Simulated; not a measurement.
# O4Al, r2SCAN: a self-consistent calculation at fixed positions

Program: an electronic-structure code (development build), plane waves with its own PAW datasets. The system is an isolated atom, molecule or cluster in a periodic box.

## Input

Lengths are in Å, energies in eV and positions fractional. Keys for the starting density, mixing and convergence are left out.

```yaml
crystal:
  lattice:
    - [10.694773, 0.0, 0.0]
    - [0.0, 10.259325, 0.0]
    - [0.0, 0.0, 10.058612]
  atoms:
    - { symbol: O, position: [0.363466509, 0.464691543, 0.594833191], spin: 0.4 }
    - { symbol: O, position: [0.515272492, 0.362154667, 0.37017063], spin: 0.4 }
    - { symbol: O, position: [0.636533491, 0.420193684, 0.62982937], spin: 0.4 }
    - { symbol: O, position: [0.544536564, 0.637845333, 0.458372441], spin: 0.4 }
    - { symbol: Al, position: [0.514942859, 0.468357999, 0.51423281], spin: 0.4 }
kpoints:
  mp_grid: { grid: [1, 1, 1], shift: [0.0, 0.0, 0.0] }
magnetization:
  spin_polarized: true
scf:
  occupations: { method: fermi_dirac }
hamiltonian:
  pseudopotentials: { kind: paw }
  xc: r2scan
basis:
  ecutwfc: 500
total_charge: 1
```

## Result

- Free energy: -2794.2976 eV per cell, -558.8595 eV per atom (its zero depends on the PAW datasets)
- Energy extrapolated to zero smearing: -2794.2719 eV per cell
- Valence electrons: 26
- k-points at the start of the run: 1
- Spin: collinear
- Total spin moment of the cell: about 6.0 μB

Electrons near each atom are the smooth valence density's integral over a sphere (radii in Å: O 0.95, Al 1.40). The spheres may overlap, only waves up to 11 Å⁻¹ are summed, and the values aren't ionic charges. The spin moments are the program's own, from other spheres that don't overlap.

| Atom | Electrons | Spin moment, μB |
|---|---|---|
| O 1 | 5.24 | 1.20 |
| O 2 | 5.24 | 1.21 |
| O 3 | 5.24 | 1.21 |
| O 4 | 5.21 | 1.27 |
| Al 5 | 3.64 | -0.02 |

Long-wave Fourier components of the smooth valence density, as its integral over the cell times exp(-iG·r), in electrons:

| h k l | d, Å | Re | Im |
|---|---|---|---|
| 1 0 0 | 10.695 | -20.8 | 2.33 |
| 0 1 0 | 10.259 | -20.1 | -4.45 |
| 0 0 1 | 10.059 | -20.2 | 1.93 |
| 1 1 0 | 7.404 | 16.0 | 2.00 |
| 1 -1 0 | 7.404 | 15.2 | -4.13 |
| 1 0 1 | 7.327 | 16.4 | -0.81 |
| 1 0 -1 | 7.327 | 16.2 | -2.02 |
| 0 1 1 | 7.182 | 16.2 | -1.25 |
| 0 1 -1 | 7.182 | 14.9 | 5.26 |
| 1 1 1 | 5.963 | -11.9 | 1.24 |
| 1 1 -1 | 5.963 | -12.2 | -2.55 |
| 1 -1 1 | 5.963 | -12.7 | 1.50 |
| 1 -1 -1 | 5.963 | -11.9 | 1.55 |
| 2 0 0 | 5.347 | 9.57 | -4.13 |

A later search on this cell and these settings reached a state 2.5 meV per atom lower, so the state above isn't the ground state.
